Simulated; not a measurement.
# Sn4S4, r2SCAN with spin-orbit coupling: a self-consistent calculation at fixed positions

Program: an electronic-structure code (development build), plane waves with its own PAW datasets. The cell is a known structure type with other elements put in, at an estimated volume. It was generated, and needn't be a real material.

## Input

Lengths are in Å, energies in eV and positions fractional. Keys for the starting density, mixing and convergence are left out.

```yaml
crystal:
  lattice:
    - [3.893515, 0.0, 0.0]
    - [0.0, 10.85185, 0.0]
    - [-0.059678, 0.0, 3.885402]
  atoms:
    - { symbol: Sn, position: [0.055, 0.1191, 0.962] }
    - { symbol: Sn, position: [0.445, 0.6191, 0.538] }
    - { symbol: Sn, position: [0.945, 0.8809, 0.038] }
    - { symbol: Sn, position: [0.555, 0.3809, 0.462] }
    - { symbol: S, position: [0.019, 0.359, 0.999] }
    - { symbol: S, position: [0.481, 0.859, 0.501] }
    - { symbol: S, position: [0.981, 0.641, 0.001] }
    - { symbol: S, position: [0.519, 0.141, 0.499] }
kpoints:
  mp_grid: { grid: [5, 2, 5], shift: [0.5, 0.0, 0.0] }
magnetization:
  noncollinear: true
  spin_orbit: true
scf:
  occupations: { method: fermi_dirac }
hamiltonian:
  pseudopotentials: { kind: paw_fr }
  xc: r2scan
basis:
  ecutwfc: 500
```

## Result

- Free energy: -27736.3206 eV per cell, -3467.0401 eV per atom (its zero depends on the PAW datasets)
- Energy extrapolated to zero smearing: -27736.2687 eV per cell
- Valence electrons: 80
- k-points at the start of the run: 26
- Spin: spinor wavefunctions, with every site's spin moment under 0.01 μB

Electrons near each atom are the smooth valence density's integral over a sphere (radii in Å: Sn 1.40, S 1.32). The spheres may overlap, only waves up to 11 Å⁻¹ are summed, and the values aren't ionic charges.

| Atom | Electrons |
|---|---|
| Sn 1 | 12.30 |
| Sn 2 | 12.30 |
| Sn 3 | 12.30 |
| Sn 4 | 12.30 |
| S 5 | 5.39 |
| S 6 | 5.39 |
| S 7 | 5.39 |
| S 8 | 5.39 |

Long-wave Fourier components of the smooth valence density, as the integral over the cell of the density times exp(-iG·r), in electrons:

| h k l | d, Å | Re | Im |
|---|---|---|---|
| 0 2 0 | 5.426 | -0.32 | 0.00 |
| 1 1 0 | 3.664 | 17.3 | 0.00 |
| 1 -1 0 | 3.664 | 17.3 | 0.00 |
| 0 1 1 | 3.658 | 18.1 | 0.00 |
| 0 1 -1 | 3.658 | 18.1 | 0.00 |
| 1 2 0 | 3.163 | -10.1 | 0.00 |
| 1 -2 0 | 3.163 | 10.1 | 0.00 |
| 0 2 1 | 3.159 | 7.88 | 0.00 |
| 0 2 -1 | 3.159 | -7.88 | 0.00 |
| 1 0 -1 | 2.772 | 34.6 | 0.00 |
| 1 0 1 | 2.729 | 38.7 | 0.00 |
| 0 4 0 | 2.713 | -37.2 | 0.00 |
| 1 1 -1 | 2.685 | -11.8 | 0.00 |
| 1 -1 -1 | 2.685 | 11.8 | 0.00 |

This state isn't known to be the ground state.
